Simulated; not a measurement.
# Ag4Hg2S4, PBE: a self-consistent calculation at fixed positions

Program: an electronic-structure code (development build), plane waves with its own PAW datasets. The cell matches entry 9009717 of the Crystallography Open Database, at 1.031 times its volume per atom.

## Input

Lengths are in Å, energies in eV and positions fractional. Keys for the starting density, mixing and convergence are left out.

```yaml
crystal:
  lattice:
    - [4.080586, 0.0, 0.0]
    - [0.0, 8.086619, 0.0]
    - [-1.957083, 0.0, 6.353718]
  atoms:
    - { symbol: Ag, position: [0.6297, 0.1511, 0.4081] }
    - { symbol: Ag, position: [0.3703, 0.6511, 0.0919] }
    - { symbol: Ag, position: [0.3703, 0.8489, 0.5919] }
    - { symbol: Ag, position: [0.6297, 0.3489, 0.9081] }
    - { symbol: Hg, position: [0.0, 0.0, 0.0] }
    - { symbol: Hg, position: [0.0, 0.5, 0.5] }
    - { symbol: S, position: [0.2014, 0.3705, 0.2338] }
    - { symbol: S, position: [0.7986, 0.8705, 0.2662] }
    - { symbol: S, position: [0.7986, 0.6295, 0.7662] }
    - { symbol: S, position: [0.2014, 0.1295, 0.7338] }
kpoints:
  mp_grid: { grid: [5, 3, 3], shift: [0.5, 0.5, 0.5] }
magnetization:
  spin_polarized: false
scf:
  occupations: { method: fermi_dirac }
  lower_state_search: "off"
hamiltonian:
  pseudopotentials: { kind: paw }
  xc: pbe
basis:
  ecutwfc: 420
```

## Result

- Free energy: -61598.0197 eV per cell, -6159.8020 eV per atom (its zero depends on the PAW datasets)
- Energy extrapolated to zero smearing: -61598.0194 eV per cell
- Valence electrons: 140
- k-points at the start of the run: 16
- Spin: not polarised

Electrons near each atom are the smooth valence density's integral over a sphere (radii in Å: Ag 1.40, Hg 1.40, S 1.32). The spheres may overlap, only waves up to 11 Å⁻¹ are summed, and the values aren't ionic charges.

| Atom | Electrons |
|---|---|
| Ag 1 | 17.96 |
| Ag 2 | 17.96 |
| Ag 3 | 17.96 |
| Ag 4 | 17.96 |
| Hg 5 | 18.61 |
| Hg 6 | 18.61 |
| S 7 | 5.31 |
| S 8 | 5.31 |
| S 9 | 5.31 |
| S 10 | 5.31 |

Long-wave Fourier components of the smooth valence density, as its integral over the cell times exp(-iG·r), in electrons:

| h k l | d, Å | Re | Im |
|---|---|---|---|
| 0 1 1 | 4.996 | 0.32 | 0.00 |
| 0 1 -1 | 4.996 | 0.32 | 0.00 |
| 0 2 0 | 4.043 | 10.1 | 0.00 |
| 1 0 0 | 3.900 | -6.24 | 0.00 |
| 1 1 0 | 3.513 | 24.0 | 0.00 |
| 1 -1 0 | 3.513 | -24.0 | 0.00 |
| 1 1 -1 | 3.491 | 24.8 | 0.00 |
| 1 -1 -1 | 3.491 | 24.8 | 0.00 |
| 0 2 1 | 3.411 | -15.8 | 0.00 |
| 0 2 -1 | 3.411 | 15.8 | 0.00 |
| 0 0 2 | 3.177 | 36.0 | 0.00 |
| 0 1 2 | 2.957 | 35.7 | 0.00 |
| 0 1 -2 | 2.957 | -35.7 | 0.00 |
| 1 0 -2 | 2.920 | 42.6 | 0.00 |

This state isn't known to be the ground state.
